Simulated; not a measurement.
# C4Ag4S4N4, a composed functional: a self-consistent calculation at fixed positions

Program: an electronic-structure code (development build), plane waves with its own PAW datasets. The cell is strained, with displaced atoms. It was generated, and needn't be a real material.

## Input

Lengths are in Å, energies in eV and positions fractional. Keys for the starting density, mixing and convergence are left out.

```yaml
crystal:
  lattice:
    - [4.368287, 4.017878, -0.221052]
    - [4.41721, -4.071594, -0.179425]
    - [0.877302, 0.039526, -8.697096]
  atoms:
    - { symbol: C, position: [0.581817, 0.177983, 0.903029] }
    - { symbol: C, position: [0.309646, 0.948904, 0.5924] }
    - { symbol: C, position: [0.437841, 0.807011, 0.093765] }
    - { symbol: C, position: [0.685823, 0.055619, 0.403133] }
    - { symbol: Ag, position: [0.742387, 0.525007, 0.596211] }
    - { symbol: Ag, position: [0.952194, 0.739483, 0.905295] }
    - { symbol: Ag, position: [0.256137, 0.453168, 0.412417] }
    - { symbol: Ag, position: [0.030574, 0.249447, 0.08777] }
    - { symbol: S, position: [0.725527, 0.290216, 0.299338] }
    - { symbol: S, position: [0.203466, 0.758264, 0.200836] }
    - { symbol: S, position: [0.282424, 0.720522, 0.697779] }
    - { symbol: S, position: [0.798808, 0.222528, 0.807131] }
    - { symbol: "N", position: [0.371802, 0.243333, 0.954584] }
    - { symbol: "N", position: [0.260756, 0.132578, 0.54178] }
    - { symbol: "N", position: [0.63128, 0.765042, 0.041931] }
    - { symbol: "N", position: [0.750928, 0.864083, 0.465358] }
kpoints:
  mp_grid: { grid: [3, 3, 2], shift: [0.0, 0.5, 0.0] }
magnetization:
  spin_polarized: false
scf:
  occupations: { method: fermi_dirac }
  lower_state_search: "off"
hamiltonian:
  pseudopotentials: { kind: paw }
  xc: { exchange: r2scan, correlation: pbesol }
basis:
  ecutwfc: 500
```

## Result

- Free energy: -36630.1752 eV per cell, -2289.3859 eV per atom (its zero depends on the PAW datasets)
- Energy extrapolated to zero smearing: -36630.1752 eV per cell
- Valence electrons: 136
- k-points at the start of the run: 10
- Spin: not polarised

Electrons near each atom are the smooth valence density's integral over a sphere (radii in Å: C 1.06, Ag 1.40, S 1.32, N 1.02). The spheres may overlap, only waves up to 11 Å⁻¹ are summed, and the values aren't ionic charges.

| Atom | Electrons |
|---|---|
| C 1 | 4.64 |
| C 2 | 4.93 |
| C 3 | 4.76 |
| C 4 | 4.52 |
| Ag 5 | 17.91 |
| Ag 6 | 17.95 |
| Ag 7 | 17.97 |
| Ag 8 | 17.93 |
| S 9 | 5.74 |
| S 10 | 5.73 |
| S 11 | 5.80 |
| S 12 | 6.03 |
| N 13 | 5.01 |
| N 14 | 5.35 |
| N 15 | 5.28 |
| N 16 | 5.09 |

Long-wave Fourier components of the smooth valence density, as its integral over the cell times exp(-iG·r), in electrons:

| h k l | d, Å | Re | Im |
|---|---|---|---|
| 0 0 1 | 8.648 | 0.16 | 1.62 |
| 0 1 0 | 5.964 | -19.1 | -2.08 |
| 1 0 0 | 5.885 | 17.1 | 2.13 |
| 0 1 1 | 5.135 | 3.12 | 0.68 |
| 1 0 1 | 5.126 | 4.40 | 2.45 |
| 0 1 -1 | 4.712 | 33.0 | 1.88 |
| 1 0 -1 | 4.641 | 35.7 | 2.37 |
| 1 1 0 | 4.350 | -10.8 | -0.78 |
| 0 0 2 | 4.324 | 31.1 | 0.00 |
| 1 1 1 | 4.136 | -0.36 | -1.39 |
| 1 -1 0 | 4.044 | 4.09 | 0.17 |
| 1 -1 1 | 3.679 | 30.0 | 1.23 |
| 1 1 -1 | 3.677 | -2.92 | -0.11 |
| 1 0 2 | 3.676 | 7.55 | -0.22 |

This state isn't known to be the ground state.
